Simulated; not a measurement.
# Fe2SnB2, PBE: a self-consistent calculation at fixed positions

Program: an electronic-structure code (development build), plane waves with its own PAW datasets. The cell is a crystal's, with a point defect. It was generated, and needn't be a real material.

## Input

Lengths are in Å, energies in eV and positions fractional. Keys for the starting density, mixing and convergence are left out.

```yaml
crystal:
  lattice:
    - [3.136588, 0.007716, 0.098129]
    - [1.553769, -5.712491, 0.12811]
    - [-0.095933, 0.041054, -2.977024]
  atoms:
    - { symbol: Fe, position: [0.148847, 0.703302, 0.036743] }
    - { symbol: Fe, position: [0.864073, 0.296892, 0.012391] }
    - { symbol: Sn, position: [0.490412, 0.017521, 0.506081] }
    - { symbol: B, position: [0.694416, 0.595629, 0.457659] }
    - { symbol: B, position: [0.319974, 0.41734, 0.497213] }
kpoints:
  mp_grid: { grid: [6, 3, 6], shift: [0.5, 0.0, 0.5] }
magnetization:
  spin_polarized: false
scf:
  occupations: { method: gaussian, width: 0.0117 }
  lower_state_search: "off"
hamiltonian:
  pseudopotentials: { kind: paw }
  xc: pbe
basis:
  ecutwfc: 420
```

## Result

- Free energy: -15295.8955 eV per cell, -3059.1791 eV per atom (its zero depends on the PAW datasets)
- Energy extrapolated to zero smearing: -15295.8954 eV per cell
- Valence electrons: 52
- k-points at the start of the run: 54
- Spin: not polarised

Electrons near each atom are the smooth valence density's integral over a sphere (radii in Å: Fe 1.40, Sn 1.40, B 1.15). The spheres may overlap, only waves up to 11 Å⁻¹ are summed, and the values aren't ionic charges.

| Atom | Electrons |
|---|---|
| Fe 1 | 16.18 |
| Fe 2 | 16.21 |
| Sn 3 | 12.60 |
| B 4 | 3.12 |
| B 5 | 3.13 |

Long-wave Fourier components of the smooth valence density, as its integral over the cell times exp(-iG·r), in electrons:

| h k l | d, Å | Re | Im |
|---|---|---|---|
| 0 1 0 | 5.715 | -0.82 | -1.12 |
| 1 0 0 | 3.025 | 5.17 | -1.04 |
| 1 1 0 | 3.016 | 4.42 | -0.10 |
| 0 0 1 | 2.972 | 11.9 | -3.67 |
| 0 2 0 | 2.857 | -9.85 | -1.79 |
| 0 1 -1 | 2.667 | -13.3 | -1.02 |
| 0 1 1 | 2.607 | -9.59 | 1.97 |
| 1 -1 0 | 2.427 | -23.5 | -0.37 |
| 1 2 0 | 2.412 | -24.2 | 1.67 |
| 1 1 -1 | 2.193 | 15.4 | 0.87 |
| 1 0 -1 | 2.180 | 18.6 | 1.94 |
| 0 2 -1 | 2.089 | -19.4 | -1.05 |
| 1 0 1 | 2.065 | 15.5 | -1.70 |
| 1 1 1 | 2.048 | 15.9 | -2.58 |

This state isn't known to be the ground state.
